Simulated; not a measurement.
# Mo, a composed functional: a self-consistent calculation at fixed positions

Program: an electronic-structure code (development build), plane waves with its own PAW datasets. The cell matches entry 9011605 of the Crystallography Open Database, at 0.992 times its volume per atom.

## Input

Lengths are in Å, energies in eV and positions fractional. Keys for the starting density, mixing and convergence are left out.

```yaml
crystal:
  lattice:
    - [-1.56660484, 1.56660484, 1.56660484]
    - [1.56660484, -1.56660484, 1.56660484]
    - [1.56660484, 1.56660484, -1.56660484]
  atoms:
    - { symbol: Mo, position: [0.0, 0.0, 0.0] }
kpoints:
  mp_grid: { grid: [8, 8, 8], shift: [0.5, 0.5, 0.5] }
magnetization:
  spin_polarized: false
scf:
  occupations: { method: cold, width: 0.0284 }
  lower_state_search: "off"
hamiltonian:
  pseudopotentials: { kind: paw }
  xc:
    exchange: { pbe: { weight: 1.0, kappa: 0.817, mu: 0.2116 } }
    correlation: pbe
basis:
  ecutwfc: 420
```

## Result

- Free energy: -4950.9277 eV per cell, -4950.9277 eV per atom (its zero depends on the PAW datasets)
- Energy extrapolated to zero smearing: -4950.9276 eV per cell
- Valence electrons: 14
- k-points at the start of the run: 26
- Spin: not polarised

Electrons near each atom are the smooth valence density's integral over a sphere (radii in Å: Mo 1.40). The spheres may overlap, only waves up to 11 Å⁻¹ are summed, and the values aren't ionic charges.

| Atom | Electrons |
|---|---|
| Mo 1 | 12.91 |

Long-wave Fourier components of the smooth valence density, as its integral over the cell times exp(-iG·r), in electrons:

| h k l | d, Å | Re | Im |
|---|---|---|---|
| 1 0 0 | 2.216 | 5.15 | 0.00 |
| 0 0 1 | 2.216 | 5.15 | 0.00 |
| 0 1 0 | 2.216 | 5.15 | 0.00 |
| 0 1 -1 | 2.216 | 5.15 | 0.00 |
| 1 0 -1 | 2.216 | 5.15 | 0.00 |
| 1 -1 0 | 2.216 | 5.15 | 0.00 |
| 1 1 -1 | 1.567 | 2.45 | 0.00 |
| 1 -1 1 | 1.567 | 2.45 | 0.00 |
| 1 -1 -1 | 1.567 | 2.45 | 0.00 |
| 0 2 -1 | 1.279 | 1.26 | 0.00 |
| 1 0 1 | 1.279 | 1.26 | 0.00 |
| 1 1 0 | 1.279 | 1.26 | 0.00 |
| 2 0 -1 | 1.279 | 1.26 | 0.00 |
| 0 1 1 | 1.279 | 1.26 | 0.00 |

This state isn't known to be the ground state.
